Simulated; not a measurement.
# Hg2Cl4, PBE: a self-consistent calculation at fixed positions

Program: an electronic-structure code (development build), plane waves with its own PAW datasets. The cell is a known structure type with other elements put in, then strained and with its atoms displaced. It was generated, and needn't be a real material.

## Input

Lengths are in Å, energies in eV and positions fractional. Keys for the starting density, mixing and convergence are left out.

```yaml
crystal:
  lattice:
    - [3.918781, 0.009196, -0.007675]
    - [0.009196, 3.966916, -0.000278]
    - [-0.021773, -0.000787, 11.216538]
  atoms:
    - { symbol: Hg, position: [0.949955, 0.972759, 0.008074] }
    - { symbol: Hg, position: [0.527072, 0.472622, 0.524756] }
    - { symbol: Cl, position: [0.943889, 0.531029, 0.153708] }
    - { symbol: Cl, position: [0.01819, 0.543902, 0.624756] }
    - { symbol: Cl, position: [0.496078, 0.998741, 0.362941] }
    - { symbol: Cl, position: [0.575501, 0.048512, 0.863772] }
kpoints:
  mp_grid: { grid: [5, 5, 2], shift: [0.5, 0.5, 0.0] }
magnetization:
  spin_polarized: false
scf:
  occupations: { method: fermi_dirac }
  lower_state_search: "off"
hamiltonian:
  pseudopotentials: { kind: paw }
  xc: pbe
basis:
  ecutwfc: 420
```

## Result

- Free energy: -31947.1441 eV per cell, -5324.5240 eV per atom (its zero depends on the PAW datasets)
- Energy extrapolated to zero smearing: -31947.1441 eV per cell
- Valence electrons: 68
- k-points at the start of the run: 26
- Spin: not polarised

Electrons near each atom are the smooth valence density's integral over a sphere (radii in Å: Hg 1.40, Cl 1.28). The spheres may overlap, only waves up to 11 Å⁻¹ are summed, and the values aren't ionic charges.

| Atom | Electrons |
|---|---|
| Hg 1 | 18.64 |
| Hg 2 | 18.68 |
| Cl 3 | 6.17 |
| Cl 4 | 6.40 |
| Cl 5 | 6.13 |
| Cl 6 | 6.30 |

Long-wave Fourier components of the smooth valence density, as the integral over the cell of the density times exp(-iG·r), in electrons:

| h k l | d, Å | Re | Im |
|---|---|---|---|
| 0 0 1 | 11.216 | -0.70 | 1.12 |
| 0 0 2 | 5.608 | 29.5 | -6.57 |
| 0 1 0 | 3.967 | 0.10 | 0.81 |
| 1 0 0 | 3.919 | -0.34 | 10.2 |
| 0 1 -1 | 3.740 | 27.2 | 6.18 |
| 0 1 1 | 3.740 | 30.0 | 1.10 |
| 0 0 3 | 3.739 | 0.20 | 6.43 |
| 1 0 -1 | 3.704 | 27.4 | 7.50 |
| 1 0 1 | 3.695 | 26.9 | 1.91 |
| 0 1 -2 | 3.239 | -1.57 | -17.5 |
| 0 1 2 | 3.238 | 3.18 | 17.5 |
| 1 0 -2 | 3.218 | -0.35 | 17.1 |
| 1 0 2 | 3.206 | 0.12 | -6.10 |
| 0 0 4 | 2.804 | 9.44 | -9.02 |

This state isn't known to be the ground state.
